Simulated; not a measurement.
# S4Sr2Ni2, r2SCAN: a self-consistent calculation at fixed positions

Program: an electronic-structure code (development build), plane waves with its own PAW datasets. The cell is a known structure type with other elements put in, then strained and with its atoms displaced. It was generated, and needn't be a real material.

## Input

Lengths are in Å, energies in eV and positions fractional. Keys for the starting density, mixing and convergence are left out.

```yaml
crystal:
  lattice:
    - [4.377239, -0.004174, 0.063846]
    - [-0.004174, 4.620163, 0.032406]
    - [0.128167, 0.065054, 8.924088]
  atoms:
    - { symbol: S, position: [0.786615, 0.216546, 0.500944] }
    - { symbol: S, position: [0.263234, 0.769874, 0.491939] }
    - { symbol: S, position: [0.252707, 0.274917, 0.161078] }
    - { symbol: S, position: [0.752518, 0.762157, 0.842159] }
    - { symbol: Sr, position: [0.222909, 0.253792, 0.81328] }
    - { symbol: Sr, position: [0.760999, 0.705728, 0.190577] }
    - { symbol: Ni, position: [0.186632, 0.288856, 0.431685] }
    - { symbol: Ni, position: [0.803557, 0.742312, 0.598558] }
kpoints:
  mp_grid: { grid: [4, 4, 2], shift: [0.0, 0.0, 0.5] }
magnetization:
  spin_polarized: false
scf:
  occupations: { method: gaussian, width: 0.0151 }
  lower_state_search: "off"
hamiltonian:
  pseudopotentials: { kind: paw }
  xc: r2scan
basis:
  ecutwfc: 500
```

## Result

- Free energy: -22433.2017 eV per cell, -2804.1502 eV per atom (its zero depends on the PAW datasets)
- Energy extrapolated to zero smearing: -22433.2012 eV per cell
- Valence electrons: 80
- k-points at the start of the run: 16
- Spin: not polarised

Electrons near each atom are the smooth valence density's integral over a sphere (radii in Å: S 1.32, Sr 1.40, Ni 1.38). The spheres may overlap, only waves up to 11 Å⁻¹ are summed, and the values aren't ionic charges.

| Atom | Electrons |
|---|---|
| S 1 | 5.77 |
| S 2 | 5.40 |
| S 3 | 5.34 |
| S 4 | 5.41 |
| Sr 5 | 7.93 |
| Sr 6 | 7.95 |
| Ni 7 | 18.14 |
| Ni 8 | 17.78 |

Long-wave Fourier components of the smooth valence density, as its integral over the cell times exp(-iG·r), in electrons:

| h k l | d, Å | Re | Im |
|---|---|---|---|
| 0 0 1 | 8.921 | -28.2 | 2.45 |
| 0 1 0 | 4.620 | -5.55 | 0.29 |
| 0 0 2 | 4.460 | 10.6 | -2.34 |
| 1 0 0 | 4.376 | 13.4 | 0.29 |
| 0 1 1 | 4.127 | -8.51 | 4.23 |
| 0 1 -1 | 4.079 | 12.1 | -2.47 |
| 1 0 1 | 3.974 | -19.2 | 2.24 |
| 1 0 -1 | 3.884 | 0.36 | -0.05 |
| 0 1 2 | 3.232 | 24.3 | -4.64 |
| 0 1 -2 | 3.186 | -24.7 | -3.86 |
| 1 -1 0 | 3.180 | 33.8 | 4.17 |
| 1 1 0 | 3.174 | -36.9 | 0.20 |
| 1 0 2 | 3.170 | 28.5 | -4.09 |
| 1 0 -2 | 3.079 | -19.0 | -4.38 |

This state isn't known to be the ground state.
